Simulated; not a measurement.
# Na2B2F8, PBE: a self-consistent calculation at fixed positions

Program: an electronic-structure code (development build), plane waves with its own PAW datasets. The cell is strained, with displaced atoms. It was generated, and needn't be a real material.

## Input

Lengths are in Å, energies in eV and positions fractional. Keys for the starting density, mixing and convergence are left out.

```yaml
crystal:
  lattice:
    - [3.448613, 3.120893, 0.038728]
    - [3.31592, -2.976018, -0.04656]
    - [0.00778, -0.092503, -6.581025]
  atoms:
    - { symbol: Na, position: [0.647037, 0.35479, 0.749146] }
    - { symbol: Na, position: [0.342728, 0.676992, 0.24478] }
    - { symbol: B, position: [0.146964, 0.812715, 0.714062] }
    - { symbol: B, position: [0.849562, 0.158871, 0.265857] }
    - { symbol: F, position: [0.284863, 0.670292, 0.91499] }
    - { symbol: F, position: [0.713631, 0.305419, 0.423002] }
    - { symbol: F, position: [0.708557, 0.305425, 0.083166] }
    - { symbol: F, position: [0.296606, 0.689064, 0.602912] }
    - { symbol: F, position: [0.159877, 0.106864, 0.747371] }
    - { symbol: F, position: [0.83035, 0.87932, 0.255545] }
    - { symbol: F, position: [0.108211, 0.175331, 0.261067] }
    - { symbol: F, position: [0.834135, 0.801802, 0.738035] }
kpoints:
  mp_grid: { grid: [4, 4, 3], shift: [0.0, 0.0, 0.0] }
magnetization:
  spin_polarized: false
scf:
  occupations: { method: fermi_dirac, width: 0.0463 }
  lower_state_search: "off"
hamiltonian:
  pseudopotentials: { kind: paw }
  xc: pbe
total_charge: -2
basis:
  ecutwfc: 420
```

## Result

- Free energy: -9742.0128 eV per cell, -811.8344 eV per atom (its zero depends on the PAW datasets)
- Energy extrapolated to zero smearing: -9742.0062 eV per cell
- Valence electrons: 82
- k-points at the start of the run: 26
- Spin: not polarised

Electrons near each atom are the smooth valence density's integral over a sphere (radii in Å: Na 1.40, B 1.15, F 0.96). The spheres may overlap, only waves up to 11 Å⁻¹ are summed, and the values aren't ionic charges.

| Atom | Electrons |
|---|---|
| Na 1 | 8.58 |
| Na 2 | 8.52 |
| B 3 | 7.48 |
| B 4 | 8.09 |
| F 5 | 6.84 |
| F 6 | 6.92 |
| F 7 | 6.86 |
| F 8 | 7.11 |
| F 9 | 6.92 |
| F 10 | 7.01 |
| F 11 | 7.05 |
| F 12 | 6.84 |

Long-wave Fourier components of the smooth valence density, as its integral over the cell times exp(-iG·r), in electrons:

| h k l | d, Å | Re | Im |
|---|---|---|---|
| 0 0 1 | 6.579 | -1.47 | 0.93 |
| 1 0 0 | 4.625 | 1.65 | 1.48 |
| 0 1 0 | 4.431 | -1.53 | 1.22 |
| 1 0 -1 | 3.818 | -5.10 | 1.01 |
| 1 0 1 | 3.750 | 3.00 | -2.90 |
| 0 1 1 | 3.714 | -6.58 | -2.58 |
| 0 1 -1 | 3.637 | 3.38 | 2.88 |
| 1 1 0 | 3.380 | 32.0 | -1.17 |
| 0 0 2 | 3.289 | -28.2 | -1.34 |
| 1 -1 0 | 3.045 | -2.92 | 1.31 |
| 1 1 1 | 3.010 | -1.02 | 0.01 |
| 1 1 -1 | 3.002 | 1.85 | 1.92 |
| 1 -1 -1 | 2.794 | -14.4 | -0.90 |
| 1 -1 1 | 2.735 | 12.4 | 1.98 |

This state isn't known to be the ground state.
